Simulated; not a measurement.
# CaTa2Rb2, r2SCAN: a self-consistent calculation at fixed positions

Program: an electronic-structure code (development build), plane waves with its own PAW datasets. The cell is a known structure type with other elements put in, at an estimated volume. It was generated, and needn't be a real material.

## Input

Lengths are in Å, energies in eV and positions fractional. Keys for the starting density, mixing and convergence are left out.

```yaml
crystal:
  lattice:
    - [5.131232, 0.0, 0.0]
    - [-2.565616, 4.443779, 0.0]
    - [0.0, 0.0, 8.34651]
  atoms:
    - { symbol: Ca, position: [0.0, 0.0, 0.0] }
    - { symbol: Ta, position: [0.3333, 0.6667, 0.6315] }
    - { symbol: Ta, position: [0.6667, 0.3333, 0.3685] }
    - { symbol: Rb, position: [0.3333, 0.6667, 0.246] }
    - { symbol: Rb, position: [0.6667, 0.3333, 0.754] }
kpoints:
  mp_grid: { grid: [4, 4, 2], shift: [0.0, 0.0, 0.5] }
magnetization:
  spin_polarized: false
scf:
  occupations: { method: fermi_dirac, width: 0.0123 }
  lower_state_search: "off"
hamiltonian:
  pseudopotentials: { kind: paw }
  xc: r2scan
basis:
  ecutwfc: 500
```

## Result

- Free energy: -28252.7121 eV per cell, -5650.5424 eV per atom (its zero depends on the PAW datasets)
- Energy extrapolated to zero smearing: -28252.7095 eV per cell
- Valence electrons: 54
- k-points at the start of the run: 10
- Spin: not polarised

Electrons near each atom are the smooth valence density's integral over a sphere (radii in Å: Ca 1.40, Ta 1.40, Rb 1.40). The spheres may overlap, only waves up to 11 Å⁻¹ are summed, and the values aren't ionic charges.

| Atom | Electrons |
|---|---|
| Ca 1 | 8.26 |
| Ta 2 | 10.75 |
| Ta 3 | 10.75 |
| Rb 4 | 7.59 |
| Rb 5 | 7.59 |

Long-wave Fourier components of the smooth valence density, as its integral over the cell times exp(-iG·r), in electrons:

| h k l | d, Å | Re | Im |
|---|---|---|---|
| 0 0 1 | 8.347 | -6.64 | 0.00 |
| 0 1 0 | 4.444 | -7.98 | 0.00 |
| 1 0 0 | 4.444 | -7.98 | 0.00 |
| 1 -1 0 | 4.444 | -8.00 | 0.00 |
| 0 0 2 | 4.173 | -5.79 | 0.00 |
| 0 1 1 | 3.922 | 10.7 | 0.00 |
| 0 1 -1 | 3.922 | 13.4 | 0.00 |
| 1 0 1 | 3.922 | 13.4 | 0.00 |
| 1 0 -1 | 3.922 | 10.7 | 0.00 |
| 1 -1 1 | 3.922 | 10.7 | 0.00 |
| 1 -1 -1 | 3.922 | 13.4 | 0.00 |
| 0 1 2 | 3.042 | 21.7 | 0.00 |
| 0 1 -2 | 3.042 | -1.29 | 0.00 |
| 1 0 2 | 3.042 | -1.29 | 0.00 |

This state isn't known to be the ground state.
